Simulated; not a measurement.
# Te3, r2SCAN: a self-consistent calculation at fixed positions

Program: an electronic-structure code (development build), plane waves with its own PAW datasets. The cell is a known structure type with other elements put in, then strained and with its atoms displaced. It was generated, and needn't be a real material.

## Input

Lengths are in Å, energies in eV and positions fractional. Keys for the starting density, mixing and convergence are left out.

```yaml
crystal:
  lattice:
    - [0.013039, 3.922755, 3.928117]
    - [3.95541, 0.049659, 3.891497]
    - [3.917509, 3.848234, 0.08756]
  atoms:
    - { symbol: Te, position: [0.244569, 0.218479, 0.273501] }
    - { symbol: Te, position: [0.684026, 0.725559, 0.830003] }
    - { symbol: Te, position: [0.066778, 0.051153, 0.935589] }
kpoints:
  mp_grid: { grid: [4, 4, 4], shift: [0.0, 0.5, 0.5] }
magnetization:
  spin_polarized: false
scf:
  occupations: { method: fermi_dirac }
  lower_state_search: "off"
hamiltonian:
  pseudopotentials: { kind: paw }
  xc: r2scan
basis:
  ecutwfc: 500
```

## Result

- Free energy: -20983.2144 eV per cell, -6994.4048 eV per atom (its zero depends on the PAW datasets)
- Energy extrapolated to zero smearing: -20983.1786 eV per cell
- Valence electrons: 48
- k-points at the start of the run: 32
- Spin: not polarised

Electrons near each atom are the smooth valence density's integral over a sphere (radii in Å: Te 1.40). The spheres may overlap, only waves up to 11 Å⁻¹ are summed, and the values aren't ionic charges.

| Atom | Electrons |
|---|---|
| Te 1 | 13.91 |
| Te 2 | 13.95 |
| Te 3 | 13.91 |

Long-wave Fourier components of the smooth valence density, as its integral over the cell times exp(-iG·r), in electrons:

| h k l | d, Å | Re | Im |
|---|---|---|---|
| 1 1 1 | 4.544 | 11.3 | -4.01 |
| 1 0 0 | 4.524 | 6.59 | -5.92 |
| 0 1 0 | 4.466 | 12.0 | -3.64 |
| 0 0 1 | 4.409 | 15.1 | 3.29 |
| 0 1 1 | 3.930 | -10.8 | 4.28 |
| 1 1 0 | 3.864 | -12.2 | -16.2 |
| 1 0 1 | 3.859 | -11.2 | 2.10 |
| 2 1 1 | 2.776 | 22.7 | -0.90 |
| 1 2 1 | 2.774 | 23.6 | -1.00 |
| 1 -1 0 | 2.763 | 25.6 | 0.01 |
| 1 1 2 | 2.744 | 25.0 | -3.56 |
| 1 0 -1 | 2.737 | 19.5 | 2.06 |
| 0 1 -1 | 2.688 | 20.9 | 2.38 |
| 1 2 2 | 2.373 | 10.2 | -2.11 |

This state isn't known to be the ground state.
